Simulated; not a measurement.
# Ge8Li8, PBE: a self-consistent calculation at fixed positions

Program: an electronic-structure code (development build), plane waves with its own PAW datasets. The cell matches entry 4030886 of the Crystallography Open Database, at 1.027 times its volume per atom.

## Input

Lengths are in Å, energies in eV and positions fractional. Keys for the starting density, mixing and convergence are left out.

```yaml
crystal:
  lattice:
    - [0.0, 0.0, 5.834889]
    - [4.924953, -4.924953, 2.917445]
    - [4.924953, 4.924953, -2.917445]
  atoms:
    - { symbol: Ge, position: [0.5556, 0.1592, 0.0556] }
    - { symbol: Ge, position: [0.2148, 0.4444, 0.1592] }
    - { symbol: Ge, position: [0.1592, 0.3408, 0.4444] }
    - { symbol: Ge, position: [0.0, 0.0556, 0.3408] }
    - { symbol: Ge, position: [0.4444, 0.8408, 0.9444] }
    - { symbol: Ge, position: [0.7852, 0.5556, 0.8408] }
    - { symbol: Ge, position: [0.8408, 0.6592, 0.5556] }
    - { symbol: Ge, position: [1.0, 0.9444, 0.6592] }
    - { symbol: Li, position: [0.957, 0.195, 0.957] }
    - { symbol: Li, position: [0.652, 0.543, 0.195] }
    - { symbol: Li, position: [0.695, 0.305, 0.543] }
    - { symbol: Li, position: [0.5, 0.957, 0.305] }
    - { symbol: Li, position: [0.043, 0.805, 0.043] }
    - { symbol: Li, position: [0.348, 0.457, 0.805] }
    - { symbol: Li, position: [0.305, 0.695, 0.457] }
    - { symbol: Li, position: [0.5, 0.043, 0.695] }
kpoints:
  mp_grid: { grid: [4, 3, 3], shift: [0.5, 0.5, 0.5] }
magnetization:
  spin_polarized: false
scf:
  occupations: { method: fermi_dirac }
  lower_state_search: "off"
hamiltonian:
  pseudopotentials: { kind: paw }
  xc: pbe
basis:
  ecutwfc: 420
```

## Result

- Free energy: -36001.9643 eV per cell, -2250.1228 eV per atom (its zero depends on the PAW datasets)
- Energy extrapolated to zero smearing: -36001.9284 eV per cell
- Valence electrons: 136
- k-points at the start of the run: 18
- Spin: not polarised

Electrons near each atom are the smooth valence density's integral over a sphere (radii in Å: Ge 1.40, Li 1.40). The spheres may overlap, only waves up to 11 Å⁻¹ are summed, and the values aren't ionic charges.

| Atom | Electrons |
|---|---|
| Ge 1 | 12.96 |
| Ge 2 | 12.96 |
| Ge 3 | 12.96 |
| Ge 4 | 12.96 |
| Ge 5 | 12.96 |
| Ge 6 | 12.96 |
| Ge 7 | 12.96 |
| Ge 8 | 12.96 |
| Li 9 | 2.68 |
| Li 10 | 2.68 |
| Li 11 | 2.68 |
| Li 12 | 2.68 |
| Li 13 | 2.68 |
| Li 14 | 2.68 |
| Li 15 | 2.68 |
| Li 16 | 2.68 |

Long-wave Fourier components of the smooth valence density, as its integral over the cell times exp(-iG·r), in electrons:

| h k l | d, Å | Re | Im |
|---|---|---|---|
| 1 0 0 | 5.020 | 15.1 | 0.00 |
| 1 0 -1 | 5.020 | -15.1 | 0.00 |
| 1 1 0 | 5.020 | -15.1 | 0.00 |
| 1 1 -1 | 5.020 | -15.1 | 0.00 |
| 0 1 1 | 4.925 | -22.7 | 0.00 |
| 0 1 -1 | 4.925 | 22.7 | 0.00 |
| 1 0 1 | 3.516 | -51.8 | 0.00 |
| 1 -1 0 | 3.516 | 10.8 | 0.00 |
| 1 0 -2 | 3.516 | -10.8 | 0.00 |
| 1 1 1 | 3.516 | 10.8 | 0.00 |
| 1 1 -2 | 3.516 | -51.8 | 0.00 |
| 1 -1 -1 | 3.516 | -51.8 | 0.00 |
| 1 2 0 | 3.516 | 51.8 | 0.00 |
| 1 2 -1 | 3.516 | 10.8 | 0.00 |

This state isn't known to be the ground state.
